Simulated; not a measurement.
# Y2W2O8, PBE: a self-consistent calculation at fixed positions

Program: an electronic-structure code (development build), plane waves with its own PAW datasets. The cell is a known structure type with other elements put in, then strained and with its atoms displaced. It was generated, and needn't be a real material.

## Input

Lengths are in Å, energies in eV and positions fractional. Keys for the starting density, mixing and convergence are left out.

```yaml
crystal:
  lattice:
    - [0.047814, 5.293132, 0.03829]
    - [5.313524, 0.047814, 0.004194]
    - [2.676119, 2.62894, -5.699744]
  atoms:
    - { symbol: "Y", position: [0.868023, 0.614549, 0.752775] }
    - { symbol: "Y", position: [0.120474, 0.37831, 0.243357] }
    - { symbol: W, position: [0.381353, 0.12394, 0.749528] }
    - { symbol: W, position: [0.634433, 0.879943, 0.241732] }
    - { symbol: O, position: [0.218469, 0.358774, 0.575334] }
    - { symbol: O, position: [0.871396, 0.199693, 0.088413] }
    - { symbol: O, position: [0.703278, 0.067824, 0.578011] }
    - { symbol: O, position: [0.565105, 0.733314, 0.071476] }
    - { symbol: O, position: [0.781019, 0.623914, 0.428443] }
    - { symbol: O, position: [0.138625, 0.80006, 0.925312] }
    - { symbol: O, position: [0.288599, 0.939652, 0.422146] }
    - { symbol: O, position: [0.438889, 0.277094, 0.928465] }
kpoints:
  mp_grid: { grid: [4, 4, 3], shift: [0.0, 0.0, 0.5] }
magnetization:
  spin_polarized: false
scf:
  occupations: { method: fermi_dirac }
  lower_state_search: "off"
hamiltonian:
  pseudopotentials: { kind: paw }
  xc: pbe
basis:
  ecutwfc: 420
```

## Result

- Free energy: -33017.2570 eV per cell, -2751.4381 eV per atom (its zero depends on the PAW datasets)
- Energy extrapolated to zero smearing: -33017.1205 eV per cell
- Valence electrons: 98
- k-points at the start of the run: 26
- Spin: not polarised

Electrons near each atom are the smooth valence density's integral over a sphere (radii in Å: Y 1.40, W 1.40, O 0.95). The spheres may overlap, only waves up to 11 Å⁻¹ are summed, and the values aren't ionic charges.

| Atom | Electrons |
|---|---|
| Y 1 | 8.71 |
| Y 2 | 8.76 |
| W 3 | 13.92 |
| W 4 | 13.75 |
| O 5 | 5.78 |
| O 6 | 5.82 |
| O 7 | 5.83 |
| O 8 | 5.81 |
| O 9 | 5.76 |
| O 10 | 5.78 |
| O 11 | 5.72 |
| O 12 | 5.78 |

Long-wave Fourier components of the smooth valence density, as its integral over the cell times exp(-iG·r), in electrons:

| h k l | d, Å | Re | Im |
|---|---|---|---|
| 0 0 1 | 5.721 | 0.94 | -0.31 |
| 1 0 0 | 4.830 | -7.20 | 0.89 |
| 0 1 0 | 4.821 | 8.15 | -1.00 |
| 0 1 1 | 4.816 | 8.50 | 0.39 |
| 1 0 1 | 4.777 | 7.28 | -1.59 |
| 1 1 1 | 3.784 | -0.67 | 0.17 |
| 1 -1 0 | 3.716 | -0.81 | -0.37 |
| 1 1 0 | 3.172 | -26.8 | -0.33 |
| 1 1 2 | 3.139 | 26.0 | 1.03 |
| 1 -1 -1 | 3.129 | -26.2 | 1.38 |
| 1 0 -1 | 3.115 | -9.43 | 1.30 |
| 1 -1 1 | 3.103 | 26.7 | 0.93 |
| 0 1 -1 | 3.100 | -7.93 | 1.31 |
| 0 1 2 | 3.096 | -9.75 | -0.07 |

This state isn't known to be the ground state.
